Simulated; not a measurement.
# CdY, PBE0: a self-consistent calculation at fixed positions

Program: an electronic-structure code (development build), plane waves with its own PAW datasets. The cell is a known structure type with other elements put in, at an estimated volume, with no exact symmetry. It was generated, and needn't be a real material.

## Input

Lengths are in Å, energies in eV and positions fractional. Keys for the starting density, mixing and convergence are left out.

```yaml
crystal:
  lattice:
    - [3.69351764, 0.02440319, -0.02171093]
    - [0.02440319, 3.7094278, -0.00117923]
    - [-0.02171093, -0.00117923, 3.70183384]
  atoms:
    - { symbol: Cd, position: [0.06633, 0.027193, 3.3e-05] }
    - { symbol: "Y", position: [0.471583, 0.526286, 0.480509] }
kpoints:
  mp_grid: { grid: [3, 3, 3], shift: [0, 0, 0] }
magnetization:
  spin_polarized: false
scf:
  occupations: { method: fermi_dirac }
hamiltonian:
  pseudopotentials: { kind: paw }
  xc: pbe0
basis:
  ecutwfc: 420
```

## Result

The hybrid ran on the mesh above. Its free energy and density were then corrected to a 5×5×5 mesh, by adding the change that a PBE run showed between the two meshes.

- Free energy: -12108.8196 eV per cell, -6054.4098 eV per atom (its zero depends on the PAW datasets)
- Valence electrons: 31
- k-points at the start of the run: 14
- Spin: not polarised

Electrons near each atom are the smooth valence density's integral over a sphere (radii in Å: Cd 1.40, Y 1.40). The spheres may overlap, only waves up to 11 Å⁻¹ are summed, and the values aren't ionic charges.

| Atom | Electrons |
|---|---|
| Cd 1 | 18.89 |
| Y 2 | 8.81 |

Long-wave Fourier components of the smooth valence density, as the integral over the cell of the density times exp(-iG·r), in electrons:

| h k l | d, Å | Re | Im |
|---|---|---|---|
| 0 1 0 | 3.709 | 8.72 | -1.54 |
| 0 0 1 | 3.702 | 8.90 | -0.80 |
| 1 0 0 | 3.693 | 7.64 | -7.35 |
| 1 1 0 | 2.635 | 14.5 | -6.70 |
| 1 0 -1 | 2.630 | 15.5 | -4.68 |
| 0 1 -1 | 2.621 | 16.1 | -3.29 |
| 0 1 1 | 2.619 | 16.3 | -2.25 |
| 1 -1 0 | 2.600 | 15.8 | -1.49 |
| 1 0 1 | 2.599 | 15.1 | -3.62 |
| 1 1 -1 | 2.155 | 4.97 | -5.17 |
| 1 1 1 | 2.138 | 4.96 | -5.94 |
| 1 -1 -1 | 2.136 | 6.39 | -3.13 |
| 1 -1 1 | 2.120 | 6.60 | -3.85 |
| 0 2 0 | 1.855 | 10.2 | -3.59 |

This state isn't known to be the ground state.
